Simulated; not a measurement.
# Ca4H8, PBE: a self-consistent calculation at fixed positions

Program: an electronic-structure code (development build), plane waves with its own PAW datasets. The cell matches entry 4103660 of the Crystallography Open Database, at 1.048 times its volume per atom.

## Input

Lengths are in Å, energies in eV and positions fractional. Keys for the starting density, mixing and convergence are left out.

```yaml
crystal:
  lattice:
    - [6.062637, 0.0, 0.0]
    - [0.0, 3.658341, 0.0]
    - [0.0, 0.0, 6.940103]
  atoms:
    - { symbol: Ca, position: [0.26043, 0.25, 0.39014] }
    - { symbol: Ca, position: [0.23957, 0.75, 0.89014] }
    - { symbol: Ca, position: [0.76043, 0.25, 0.10986] }
    - { symbol: Ca, position: [0.73957, 0.75, 0.60986] }
    - { symbol: H, position: [0.138, 0.25, 0.072] }
    - { symbol: H, position: [0.362, 0.75, 0.572] }
    - { symbol: H, position: [0.638, 0.25, 0.428] }
    - { symbol: H, position: [0.862, 0.75, 0.928] }
    - { symbol: H, position: [0.029, 0.25, 0.672] }
    - { symbol: H, position: [0.471, 0.75, 0.172] }
    - { symbol: H, position: [0.529, 0.25, 0.828] }
    - { symbol: H, position: [0.971, 0.75, 0.328] }
kpoints:
  mp_grid: { grid: [3, 5, 3], shift: [0.5, 0.5, 0.0] }
magnetization:
  spin_polarized: false
scf:
  occupations: { method: fermi_dirac }
  lower_state_search: "off"
hamiltonian:
  pseudopotentials: { kind: paw }
  xc: pbe
basis:
  ecutwfc: 420
```

## Result

- Free energy: -7401.0697 eV per cell, -616.7558 eV per atom (its zero depends on the PAW datasets)
- Energy extrapolated to zero smearing: -7401.0697 eV per cell
- Valence electrons: 48
- k-points at the start of the run: 12
- Spin: not polarised

Electrons near each atom are the smooth valence density's integral over a sphere (radii in Å: Ca 1.40, H 0.66). The spheres may overlap, only waves up to 11 Å⁻¹ are summed, and the values aren't ionic charges.

| Atom | Electrons |
|---|---|
| Ca 1 | 8.41 |
| Ca 2 | 8.41 |
| Ca 3 | 8.41 |
| Ca 4 | 8.41 |
| H 5 | 0.67 |
| H 6 | 0.67 |
| H 7 | 0.67 |
| H 8 | 0.67 |
| H 9 | 0.62 |
| H 10 | 0.62 |
| H 11 | 0.62 |
| H 12 | 0.62 |

Long-wave Fourier components of the smooth valence density, as its integral over the cell times exp(-iG·r), in electrons:

| h k l | d, Å | Re | Im |
|---|---|---|---|
| 1 0 1 | 4.566 | 2.01 | 0.00 |
| 1 0 -1 | 4.566 | 2.01 | 0.00 |
| 0 0 2 | 3.470 | 5.11 | 0.00 |
| 0 1 1 | 3.236 | -13.7 | 0.00 |
| 0 1 -1 | 3.236 | 13.7 | 0.00 |
| 2 0 0 | 3.031 | -20.0 | 0.00 |
| 1 0 2 | 3.012 | 19.6 | 0.00 |
| 1 0 -2 | 3.012 | -19.6 | 0.00 |
| 1 1 1 | 2.855 | 14.7 | 0.00 |
| 1 1 -1 | 2.855 | 14.7 | 0.00 |
| 1 -1 1 | 2.855 | -14.7 | 0.00 |
| 1 -1 -1 | 2.855 | -14.7 | 0.00 |
| 2 0 1 | 2.778 | 1.32 | 0.00 |
| 2 0 -1 | 2.778 | -1.32 | 0.00 |

This state isn't known to be the ground state.
